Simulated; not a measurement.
# Ho2BaNiO5, PBE: a self-consistent calculation at fixed positions

Program: an electronic-structure code (development build), plane waves with its own PAW datasets. The cell matches entry 1006064 of the Crystallography Open Database, at 1.000 times its volume per atom.

## Input

Lengths are in Å, energies in eV and positions fractional. Keys for the starting density, mixing and convergence are left out.

```yaml
crystal:
  lattice:
    - [0.0, 5.731106, 0.0]
    - [3.754, 0.0, 0.0]
    - [1.877, 2.865553, -5.63497]
  atoms:
    - { symbol: Ho, position: [0.2025, 0.7025, 0.595] }
    - { symbol: Ho, position: [0.7975, 0.2975, 0.405] }
    - { symbol: Ba, position: [0.5, 0.5, 0.0] }
    - { symbol: Ni, position: [0.0, 0.0, 0.0] }
    - { symbol: O, position: [0.3909, 0.1495, 0.701] }
    - { symbol: O, position: [0.9081, 0.1495, 0.701] }
    - { symbol: O, position: [0.6091, 0.8505, 0.299] }
    - { symbol: O, position: [0.0919, 0.8505, 0.299] }
    - { symbol: O, position: [0.0, 0.5, 0.0] }
kpoints:
  mp_grid: { grid: [4, 5, 3], shift: [0.5, 0.5, 0.0] }
magnetization:
  spin_polarized: false
scf:
  occupations: { method: fermi_dirac }
  lower_state_search: "off"
hamiltonian:
  pseudopotentials: { kind: paw }
  xc: pbe
basis:
  ecutwfc: 420
```

## Result

- Free energy: -37269.9175 eV per cell, -4141.1019 eV per atom (its zero depends on the PAW datasets)
- Energy extrapolated to zero smearing: -37269.2241 eV per cell
- Valence electrons: 100
- k-points at the start of the run: 30
- Spin: not polarised

Electrons near each atom are the smooth valence density's integral over a sphere (radii in Å: Ho 1.40, Ba 1.40, Ni 1.38, O 0.95). The spheres may overlap, only waves up to 11 Å⁻¹ are summed, and the values aren't ionic charges.

| Atom | Electrons |
|---|---|
| Ho 1 | 19.14 |
| Ho 2 | 19.14 |
| Ba 3 | 7.38 |
| Ni 4 | 18.08 |
| O 5 | 5.65 |
| O 6 | 5.65 |
| O 7 | 5.65 |
| O 8 | 5.65 |
| O 9 | 5.77 |

Long-wave Fourier components of the smooth valence density, as its integral over the cell times exp(-iG·r), in electrons:

| h k l | d, Å | Re | Im |
|---|---|---|---|
| 0 0 1 | 5.635 | -7.63 | 0.00 |
| 1 0 0 | 5.109 | 26.0 | 0.00 |
| 1 0 1 | 5.109 | 26.0 | 0.00 |
| 0 1 0 | 3.562 | 7.96 | 0.00 |
| 0 1 1 | 3.562 | 7.96 | 0.00 |
| 1 0 2 | 3.142 | -8.14 | 0.00 |
| 1 0 -1 | 3.142 | -8.14 | 0.00 |
| 1 1 1 | 3.140 | -14.2 | 0.00 |
| 1 -1 0 | 3.140 | -14.2 | 0.00 |
| 2 0 1 | 2.866 | 29.4 | 0.00 |
| 0 0 2 | 2.817 | 15.9 | 0.00 |
| 1 1 0 | 2.743 | 32.4 | 0.00 |
| 1 1 2 | 2.743 | 32.4 | 0.00 |
| 1 -1 1 | 2.743 | 32.4 | 0.00 |

This state isn't known to be the ground state.
